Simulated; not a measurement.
# Na3Au4BiF6, PBE: a self-consistent calculation at fixed positions

Program: an electronic-structure code (development build), plane waves with its own PAW datasets. The cell is a stack of two films. It was generated, and needn't be a real material.

## Input

Lengths are in Å, energies in eV and positions fractional. Keys for the starting density, mixing and convergence are left out.

```yaml
crystal:
  lattice:
    - [5.639674, -0.073131, -0.051049]
    - [2.756503, 4.722789, -0.018058]
    - [-0.093813, 0.015845, 9.955868]
  atoms:
    - { symbol: Na, position: [0.968353, 0.856421, 0.255939] }
    - { symbol: Na, position: [0.291353, 0.183891, 0.370762] }
    - { symbol: Au, position: [0.452057, 0.362267, 0.089145] }
    - { symbol: Au, position: [0.949349, 0.357609, 0.0775] }
    - { symbol: Au, position: [0.618604, 0.530649, 0.307988] }
    - { symbol: Au, position: [0.45462, 0.873957, 0.08646] }
    - { symbol: Bi, position: [0.49461, 0.442943, 0.52474] }
    - { symbol: Na, position: [0.145948, 0.115334, 0.781987] }
    - { symbol: F, position: [0.749516, 0.503773, 0.643708] }
    - { symbol: F, position: [0.141026, 0.712039, 0.644678] }
    - { symbol: F, position: [0.53028, 0.128631, 0.651841] }
    - { symbol: F, position: [0.538811, 0.728485, 0.895797] }
    - { symbol: F, position: [0.137776, 0.506151, 0.90391] }
    - { symbol: F, position: [0.760003, 0.106863, 0.896595] }
kpoints:
  mp_grid: { grid: [4, 4, 2], shift: [0.0, 0.5, 0.0] }
magnetization:
  spin_polarized: false
scf:
  occupations: { method: fermi_dirac }
  lower_state_search: "off"
hamiltonian:
  pseudopotentials: { kind: paw }
  xc: pbe
basis:
  ecutwfc: 420
```

## Result

- Free energy: -74300.0719 eV per cell, -5307.1480 eV per atom (its zero depends on the PAW datasets)
- Energy extrapolated to zero smearing: -74300.0293 eV per cell
- Valence electrons: 160
- k-points at the start of the run: 16
- Spin: not polarised

Electrons near each atom are the smooth valence density's integral over a sphere (radii in Å: Na 1.40, Au 1.40, Bi 1.40, F 0.96). The spheres may overlap, only waves up to 11 Å⁻¹ are summed, and the values aren't ionic charges.

| Atom | Electrons |
|---|---|
| Na 1 | 8.23 |
| Na 2 | 8.31 |
| Au 3 | 17.77 |
| Au 4 | 17.69 |
| Au 5 | 18.03 |
| Au 6 | 17.90 |
| Bi 7 | 13.09 |
| Na 8 | 8.19 |
| F 9 | 6.68 |
| F 10 | 6.61 |
| F 11 | 6.65 |
| F 12 | 6.63 |
| F 13 | 6.57 |
| F 14 | 6.55 |

Long-wave Fourier components of the smooth valence density, as its integral over the cell times exp(-iG·r), in electrons:

| h k l | d, Å | Re | Im |
|---|---|---|---|
| 0 0 1 | 9.955 | 26.5 | -19.7 |
| 0 0 2 | 4.977 | 6.65 | -22.6 |
| 1 0 0 | 4.907 | -31.4 | -0.08 |
| 1 1 0 | 4.795 | 7.98 | -16.4 |
| 0 1 0 | 4.758 | -26.5 | -15.4 |
| 1 0 -1 | 4.432 | -0.44 | -14.8 |
| 1 0 1 | 4.371 | 9.67 | 10.5 |
| 1 1 -1 | 4.345 | -4.08 | -9.56 |
| 0 1 1 | 4.298 | 6.91 | 7.34 |
| 1 1 1 | 4.296 | -24.0 | -14.0 |
| 0 1 -1 | 4.288 | 6.75 | -15.1 |
| 1 0 -2 | 3.525 | -14.1 | -13.0 |
| 1 1 -2 | 3.478 | -6.13 | 4.29 |
| 1 0 2 | 3.464 | -16.3 | 4.77 |

This state isn't known to be the ground state.
